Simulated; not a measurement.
# AuCu3, PBE: a self-consistent calculation at fixed positions

Program: an electronic-structure code (development build), plane waves with its own PAW datasets. The cell is a known structure type with other elements put in, at an estimated volume. It was generated, and needn't be a real material.

## Input

Lengths are in Å, energies in eV and positions fractional. Keys for the starting density, mixing and convergence are left out.

```yaml
crystal:
  lattice:
    - [3.761402, 0.0, 0.0]
    - [0.0, 3.761402, 0.0]
    - [0.0, 0.0, 3.761402]
  atoms:
    - { symbol: Au, position: [0.0, 0.0, 0.0] }
    - { symbol: Cu, position: [0.0, 0.5, 0.5] }
    - { symbol: Cu, position: [0.5, 0.0, 0.5] }
    - { symbol: Cu, position: [0.5, 0.5, 0.0] }
kpoints:
  mp_grid: { grid: [5, 5, 5], shift: [0.0, 0.0, 0.0] }
magnetization:
  spin_polarized: false
scf:
  occupations: { method: cold, width: 0.2077 }
  lower_state_search: "off"
hamiltonian:
  pseudopotentials: { kind: paw }
  xc: pbe
basis:
  ecutwfc: 420
```

## Result

- Free energy: -33024.8948 eV per cell, -8256.2237 eV per atom (its zero depends on the PAW datasets)
- Energy extrapolated to zero smearing: -33024.8905 eV per cell
- Valence electrons: 76
- k-points at the start of the run: 10
- Spin: not polarised

Electrons near each atom are the smooth valence density's integral over a sphere (radii in Å: Au 1.40, Cu 1.40). The spheres may overlap, only waves up to 11 Å⁻¹ are summed, and the values aren't ionic charges.

| Atom | Electrons |
|---|---|
| Au 1 | 18.06 |
| Cu 2 | 18.71 |
| Cu 3 | 18.71 |
| Cu 4 | 18.71 |

Long-wave Fourier components of the smooth valence density, as its integral over the cell times exp(-iG·r), in electrons:

| h k l | d, Å | Re | Im |
|---|---|---|---|
| 0 0 1 | 3.761 | -2.09 | 0.00 |
| 0 1 0 | 3.761 | -2.09 | 0.00 |
| 1 0 0 | 3.761 | -2.09 | 0.00 |
| 0 1 1 | 2.660 | -3.35 | 0.00 |
| 0 1 -1 | 2.660 | -3.35 | 0.00 |
| 1 0 1 | 2.660 | -3.35 | 0.00 |
| 1 0 -1 | 2.660 | -3.35 | 0.00 |
| 1 1 0 | 2.660 | -3.35 | 0.00 |
| 1 -1 0 | 2.660 | -3.35 | 0.00 |
| 1 1 1 | 2.172 | 44.2 | 0.00 |
| 1 1 -1 | 2.172 | 44.2 | 0.00 |
| 1 -1 1 | 2.172 | 44.2 | 0.00 |
| 1 -1 -1 | 2.172 | 44.2 | 0.00 |
| 0 0 2 | 1.881 | 38.7 | 0.00 |

This state isn't known to be the ground state.
